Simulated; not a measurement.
# I2F6Li2, PBE: a self-consistent calculation at fixed positions

Program: an electronic-structure code (development build), plane waves with its own PAW datasets. The cell is a known structure type with other elements put in, at an estimated volume. It was generated, and needn't be a real material.

## Input

Lengths are in Å, energies in eV and positions fractional. Keys for the starting density, mixing and convergence are left out.

```yaml
crystal:
  lattice:
    - [2.853664, 4.942688, 0.0]
    - [-2.853664, 4.942688, 0.0]
    - [0.0, 0.0, 5.387827]
  atoms:
    - { symbol: I, position: [0.3333, 0.3334, 0.25] }
    - { symbol: I, position: [0.6666, 0.6667, 0.75] }
    - { symbol: F, position: [0.33, 0.67, 0.0] }
    - { symbol: F, position: [0.33, 0.0, 0.5] }
    - { symbol: F, position: [0.0, 0.33, 0.0] }
    - { symbol: F, position: [0.67, 0.33, 0.5] }
    - { symbol: F, position: [0.67, 0.0, 0.0] }
    - { symbol: F, position: [0.0, 0.67, 0.5] }
    - { symbol: Li, position: [0.0, 0.0, 0.25] }
    - { symbol: Li, position: [0.0, 0.0, 0.75] }
kpoints:
  mp_grid: { grid: [4, 4, 4], shift: [0.0, 0.0, 0.5] }
magnetization:
  spin_polarized: false
scf:
  occupations: { method: fermi_dirac }
  lower_state_search: "off"
hamiltonian:
  pseudopotentials: { kind: paw }
  xc: pbe
total_charge: 2
basis:
  ecutwfc: 420
```

## Result

- Free energy: -20292.2148 eV per cell, -2029.2215 eV per atom (its zero depends on the PAW datasets)
- Energy extrapolated to zero smearing: -20292.1417 eV per cell
- Valence electrons: 80
- k-points at the start of the run: 20
- Spin: not polarised

Electrons near each atom are the smooth valence density's integral over a sphere (radii in Å: I 1.40, F 0.96, Li 1.40). The spheres may overlap, only waves up to 11 Å⁻¹ are summed, and the values aren't ionic charges.

| Atom | Electrons |
|---|---|
| I 1 | 14.46 |
| I 2 | 14.46 |
| F 3 | 6.57 |
| F 4 | 6.57 |
| F 5 | 6.57 |
| F 6 | 6.57 |
| F 7 | 6.57 |
| F 8 | 6.57 |
| Li 9 | 2.45 |
| Li 10 | 2.45 |

Long-wave Fourier components of the smooth valence density, as its integral over the cell times exp(-iG·r), in electrons:

| h k l | d, Å | Re | Im |
|---|---|---|---|
| 0 1 0 | 4.943 | -8.31 | 0.00 |
| 1 0 0 | 4.943 | -8.31 | 0.00 |
| 1 1 0 | 4.943 | -8.31 | 0.00 |
| 0 1 1 | 3.642 | -19.5 | 0.01 |
| 0 1 -1 | 3.642 | 19.5 | -0.01 |
| 1 0 1 | 3.642 | -19.5 | -0.01 |
| 1 0 -1 | 3.642 | 19.5 | 0.01 |
| 1 1 1 | 3.642 | 19.5 | 0.00 |
| 1 1 -1 | 3.642 | -19.5 | 0.00 |
| 1 -1 0 | 2.854 | 6.63 | 0.01 |
| 1 2 0 | 2.854 | 6.63 | -0.01 |
| 2 1 0 | 2.854 | 6.63 | 0.01 |
| 0 0 2 | 2.694 | 8.83 | 0.00 |
| 1 -1 1 | 2.522 | 0.00 | 25.2 |

This state isn't known to be the ground state.
